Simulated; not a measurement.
# BiNaF6, revPBE: a self-consistent calculation at fixed positions

Program: an electronic-structure code (development build), plane waves with its own PAW datasets. The cell matches entry 1527497 of the Crystallography Open Database, at 1.038 times its volume per atom.

## Input

Lengths are in Å, energies in eV and positions fractional. Keys for the starting density, mixing and convergence are left out.

```yaml
crystal:
  lattice:
    - [5.537185, 0.0, 0.0]
    - [-2.768592, 4.795346, 0.0]
    - [0.0, -3.196894, 5.117268]
  atoms:
    - { symbol: Bi, position: [0.0, 0.0, 0.0] }
    - { symbol: Na, position: [0.5, 0.0, 0.5] }
    - { symbol: F, position: [0.399, 0.214, 0.24] }
    - { symbol: F, position: [0.026, 0.425, 0.24] }
    - { symbol: F, position: [0.815, 0.841, 0.24] }
    - { symbol: F, position: [0.601, 0.786, 0.76] }
    - { symbol: F, position: [0.974, 0.575, 0.76] }
    - { symbol: F, position: [0.185, 0.159, 0.76] }
kpoints:
  mp_grid: { grid: [4, 5, 4], shift: [0.5, 0.5, 0.0] }
magnetization:
  spin_polarized: false
scf:
  occupations: { method: gaussian, width: 0.0437 }
  lower_state_search: "off"
hamiltonian:
  pseudopotentials: { kind: paw }
  xc: revpbe
basis:
  ecutwfc: 420
```

## Result

- Free energy: -18755.8708 eV per cell, -2344.4839 eV per atom (its zero depends on the PAW datasets)
- Energy extrapolated to zero smearing: -18755.8708 eV per cell
- Valence electrons: 66
- k-points at the start of the run: 40
- Spin: not polarised

Electrons near each atom are the smooth valence density's integral over a sphere (radii in Å: Bi 1.40, Na 1.40, F 0.96). The spheres may overlap, only waves up to 11 Å⁻¹ are summed, and the values aren't ionic charges.

| Atom | Electrons |
|---|---|
| Bi 1 | 13.07 |
| Na 2 | 8.12 |
| F 3 | 6.67 |
| F 4 | 6.67 |
| F 5 | 6.67 |
| F 6 | 6.67 |
| F 7 | 6.67 |
| F 8 | 6.67 |

Long-wave Fourier components of the smooth valence density, as its integral over the cell times exp(-iG·r), in electrons:

| h k l | d, Å | Re | Im |
|---|---|---|---|
| 0 0 1 | 5.117 | 5.93 | 0.00 |
| 0 1 -1 | 4.577 | 10.4 | 0.00 |
| 1 0 0 | 4.577 | 10.4 | 0.00 |
| 1 -1 0 | 4.577 | 10.4 | 0.00 |
| 0 1 0 | 4.067 | 15.6 | 0.00 |
| 1 0 -1 | 4.067 | 15.6 | 0.00 |
| 1 -1 1 | 4.067 | 15.6 | 0.00 |
| 0 1 -2 | 2.996 | 16.5 | 0.00 |
| 1 0 1 | 2.996 | 16.5 | 0.00 |
| 1 -1 -1 | 2.996 | 16.5 | 0.00 |
| 1 1 -1 | 2.769 | -0.20 | 0.00 |
| 1 -2 1 | 2.769 | -0.20 | 0.00 |
| 2 -1 0 | 2.769 | -0.20 | 0.00 |
| 0 1 1 | 2.586 | -5.68 | 0.00 |

This state isn't known to be the ground state.
